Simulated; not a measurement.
# Ru4Ge4Lu4, a composed functional: a self-consistent calculation at fixed positions

Program: an electronic-structure code (development build), plane waves with its own PAW datasets. The cell is a slab in vacuum. It was generated, and needn't be a real material.

## Input

Lengths are in Å, energies in eV and positions fractional. Keys for the starting density, mixing and convergence are left out.

```yaml
crystal:
  lattice:
    - [8.063033, 0.0, 0.0]
    - [-2.284599, -8.038033, 0.0]
    - [0.0, 0.0, 19.41612177]
  atoms:
    - { symbol: Ru, position: [0.970629, 0.609509, 0.53847455] }
    - { symbol: Ru, position: [0.122489, 0.082384, 0.56221947] }
    - { symbol: Ru, position: [0.508118, 0.166345, 0.50916548] }
    - { symbol: Ru, position: [0.682689, 0.749559, 0.54823543] }
    - { symbol: Ge, position: [0.69522, 0.460133, 0.47980467] }
    - { symbol: Ge, position: [0.634864, 0.937727, 0.47593136] }
    - { symbol: Ge, position: [0.254539, 0.150461, 0.46283886] }
    - { symbol: Ge, position: [0.2314, 0.632051, 0.43778053] }
    - { symbol: Lu, position: [0.289382, 0.854476, 0.54870961] }
    - { symbol: Lu, position: [0.98783, 0.251236, 0.45922318] }
    - { symbol: Lu, position: [0.968015, 0.816685, 0.43999786] }
    - { symbol: Lu, position: [0.341646, 0.464, 0.54037689] }
kpoints:
  mp_grid: { grid: [3, 3, 1], shift: [0.0, 0.5, 0.0] }
magnetization:
  spin_polarized: false
scf:
  occupations: { method: gaussian, width: 0.1444 }
  lower_state_search: "off"
hamiltonian:
  pseudopotentials: { kind: paw }
  xc: { exchange: r2scan, correlation: pbesol }
efield:
  axis: 3
  dipole_correction: true
  amplitude: -0.108
basis:
  ecutwfc: 500
```

## Result

- Free energy: -99838.2270 eV per cell, -8319.8523 eV per atom (its zero depends on the PAW datasets)
- Energy extrapolated to zero smearing: -99838.1667 eV per cell
- Valence electrons: 220
- k-points at the start of the run: 5
- Spin: not polarised

Electrons near each atom are the smooth valence density's integral over a sphere (radii in Å: Ru 1.40, Ge 1.40, Lu 1.40). The spheres may overlap, only waves up to 11 Å⁻¹ are summed, and the values aren't ionic charges.

| Atom | Electrons |
|---|---|
| Ru 1 | 15.05 |
| Ru 2 | 15.23 |
| Ru 3 | 15.22 |
| Ru 4 | 15.02 |
| Ge 5 | 12.87 |
| Ge 6 | 13.15 |
| Ge 7 | 13.74 |
| Ge 8 | 12.90 |
| Lu 9 | 22.98 |
| Lu 10 | 22.83 |
| Lu 11 | 22.87 |
| Lu 12 | 22.77 |

Long-wave Fourier components of the smooth valence density, as its integral over the cell times exp(-iG·r), in electrons:

| h k l | d, Å | Re | Im |
|---|---|---|---|
| 0 0 1 | 19.416 | -209 | 1.45 |
| 0 0 2 | 9.708 | 178 | -2.63 |
| 0 1 0 | 8.038 | 7.86 | 16.1 |
| 1 0 0 | 7.756 | 19.7 | -33.1 |
| 0 1 1 | 7.427 | -10.8 | -14.5 |
| 0 1 -1 | 7.427 | -3.13 | -12.9 |
| 1 0 1 | 7.202 | -9.35 | 17.7 |
| 1 0 -1 | 7.202 | -24.7 | 42.8 |
| 1 -1 0 | 6.547 | 13.3 | -10.9 |
| 0 0 3 | 6.472 | -133 | 3.36 |
| 1 -1 1 | 6.204 | -10.1 | 12.4 |
| 1 -1 -1 | 6.204 | -13.9 | 8.22 |
| 0 1 2 | 6.191 | 12.5 | 9.30 |
| 0 1 -2 | 6.191 | -3.41 | 5.01 |

This state isn't known to be the ground state.
